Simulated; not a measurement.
# SmFe5, PBE: a self-consistent calculation at fixed positions

Program: an electronic-structure code (development build), plane waves with its own PAW datasets. The cell is strained, with displaced atoms. It was generated, and needn't be a real material.

## Input

Lengths are in Å, energies in eV and positions fractional. Keys for the starting density, mixing and convergence are left out.

```yaml
crystal:
  lattice:
    - [4.773656, 0.122339, -0.028038]
    - [-2.280879, 4.365112, -0.046235]
    - [-0.023459, -0.058213, 4.108376]
  atoms:
    - { symbol: Sm, position: [0.014257, 0.999683, 0.013667], spin: 5.0 }
    - { symbol: Fe, position: [0.334447, 0.667096, 0.983378], spin: -4.0 }
    - { symbol: Fe, position: [0.665086, 0.345348, 0.993332], spin: 4.0 }
    - { symbol: Fe, position: [0.482296, 0.97722, 0.483701], spin: -4.0 }
    - { symbol: Fe, position: [0.511359, 0.508231, 0.472905], spin: 4.0 }
    - { symbol: Fe, position: [0.013723, 0.532185, 0.458149], spin: -4.0 }
kpoints:
  mp_grid: { grid: [4, 4, 5], shift: [0.0, 0.0, 0.5] }
magnetization:
  spin_polarized: true
scf:
  occupations: { method: methfessel_paxton, width: 0.0121 }
hamiltonian:
  pseudopotentials: { kind: paw }
  xc: pbe
basis:
  ecutwfc: 420
```

## Result

- Free energy: -30645.9681 eV per cell, -5107.6613 eV per atom (its zero depends on the PAW datasets)
- Energy extrapolated to zero smearing: -30645.9681 eV per cell
- Valence electrons: 96
- k-points at the start of the run: 42
- Spin: collinear
- Total spin moment of the cell: about -5.3 μB

Electrons near each atom are the smooth valence density's integral over a sphere (radii in Å: Sm 1.40, Fe 1.40). The spheres may overlap, only waves up to 11 Å⁻¹ are summed, and the values aren't ionic charges. The spin moments are the program's own, from other spheres that don't overlap.

| Atom | Electrons | Spin moment, μB |
|---|---|---|
| Sm 1 | 13.90 | 5.37 |
| Fe 2 | 15.94 | -2.35 |
| Fe 3 | 15.83 | -2.37 |
| Fe 4 | 15.86 | -2.37 |
| Fe 5 | 16.05 | -1.97 |
| Fe 6 | 15.97 | -2.19 |

Long-wave Fourier components of the smooth valence density, as its integral over the cell times exp(-iG·r), in electrons:

| h k l | d, Å | Re | Im |
|---|---|---|---|
| 0 1 0 | 4.421 | -16.1 | 5.97 |
| 1 0 0 | 4.287 | -15.5 | -2.75 |
| 1 -1 0 | 4.114 | -14.1 | -2.90 |
| 0 0 1 | 4.107 | -1.42 | -6.08 |
| 0 1 -1 | 3.051 | 7.32 | -6.15 |
| 1 0 -1 | 3.000 | 8.33 | 2.12 |
| 0 1 1 | 2.969 | 7.55 | -1.88 |
| 1 0 1 | 2.932 | 8.74 | -0.75 |
| 1 -1 1 | 2.912 | 7.94 | 0.55 |
| 1 -1 -1 | 2.901 | 9.91 | -0.77 |
| 1 1 0 | 2.564 | 18.3 | -2.37 |
| 1 -2 0 | 2.454 | 16.4 | 5.53 |
| 2 -1 0 | 2.385 | 16.3 | 1.03 |
| 0 2 0 | 2.210 | 24.3 | -1.30 |

This state isn't known to be the ground state. An open f shell has many self-consistent states, and a run often ends in a higher one.
